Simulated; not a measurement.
# Hf5B2Os4, PBE: a self-consistent calculation at fixed positions

Program: an electronic-structure code (development build), plane waves with its own PAW datasets. The cell is a stack of two films. It was generated, and needn't be a real material.

## Input

Lengths are in Å, energies in eV and positions fractional. Keys for the starting density, mixing and convergence are left out.

```yaml
crystal:
  lattice:
    - [3.196871, -0.073102, 0.027456]
    - [0.68371, 4.447713, 0.003161]
    - [0.106236, -0.009868, 12.406028]
  atoms:
    - { symbol: Hf, position: [0.233987, 0.191123, 0.095552] }
    - { symbol: B, position: [0.933338, 0.763047, 0.0596] }
    - { symbol: B, position: [0.464672, 0.66683, 0.111399] }
    - { symbol: Os, position: [0.335216, 0.20216, 0.313249] }
    - { symbol: Os, position: [0.239466, 0.688838, 0.497252] }
    - { symbol: Os, position: [0.282824, 0.197583, 0.685872] }
    - { symbol: Os, position: [0.324204, 0.716264, 0.880252] }
    - { symbol: Hf, position: [0.806165, 0.69381, 0.317009] }
    - { symbol: Hf, position: [0.785622, 0.203043, 0.501845] }
    - { symbol: Hf, position: [0.830309, 0.686348, 0.692529] }
    - { symbol: Hf, position: [0.80888, 0.214075, 0.881875] }
kpoints:
  mp_grid: { grid: [6, 4, 2], shift: [0.5, 0.0, 0.0] }
magnetization:
  spin_polarized: false
scf:
  occupations: { method: fermi_dirac }
  lower_state_search: "off"
hamiltonian:
  pseudopotentials: { kind: paw }
  xc: pbe
basis:
  ecutwfc: 420
```

## Result

- Free energy: -124458.6969 eV per cell, -11314.4270 eV per atom (its zero depends on the PAW datasets)
- Energy extrapolated to zero smearing: -124458.6328 eV per cell
- Valence electrons: 200
- k-points at the start of the run: 24
- Spin: not polarised

Electrons near each atom are the smooth valence density's integral over a sphere (radii in Å: Hf 1.40, B 1.15, Os 1.40). The spheres may overlap, only waves up to 11 Å⁻¹ are summed, and the values aren't ionic charges.

| Atom | Electrons |
|---|---|
| Hf 1 | 24.17 |
| B 2 | 2.95 |
| B 3 | 2.95 |
| Os 4 | 15.01 |
| Os 5 | 15.09 |
| Os 6 | 15.04 |
| Os 7 | 14.92 |
| Hf 8 | 24.26 |
| Hf 9 | 24.39 |
| Hf 10 | 24.36 |
| Hf 11 | 24.24 |

Long-wave Fourier components of the smooth valence density, as its integral over the cell times exp(-iG·r), in electrons:

| h k l | d, Å | Re | Im |
|---|---|---|---|
| 0 0 1 | 12.405 | -16.4 | 11.0 |
| 0 0 2 | 6.202 | -1.56 | 13.0 |
| 0 1 0 | 4.462 | 2.57 | -17.4 |
| 0 1 -1 | 4.200 | 11.7 | -13.4 |
| 0 1 1 | 4.197 | 5.39 | -19.1 |
| 0 0 3 | 4.135 | 2.53 | -1.41 |
| 0 1 -2 | 3.624 | 18.2 | -21.6 |
| 0 1 2 | 3.620 | 1.50 | -30.0 |
| 1 0 0 | 3.171 | 16.6 | 13.5 |
| 0 0 4 | 3.101 | -14.5 | -9.95 |
| 1 0 1 | 3.084 | -18.4 | -15.7 |
| 1 0 -1 | 3.059 | 9.79 | -27.7 |
| 0 1 -3 | 3.034 | -7.24 | 32.6 |
| 0 1 3 | 3.031 | -13.4 | 27.9 |

This state isn't known to be the ground state.
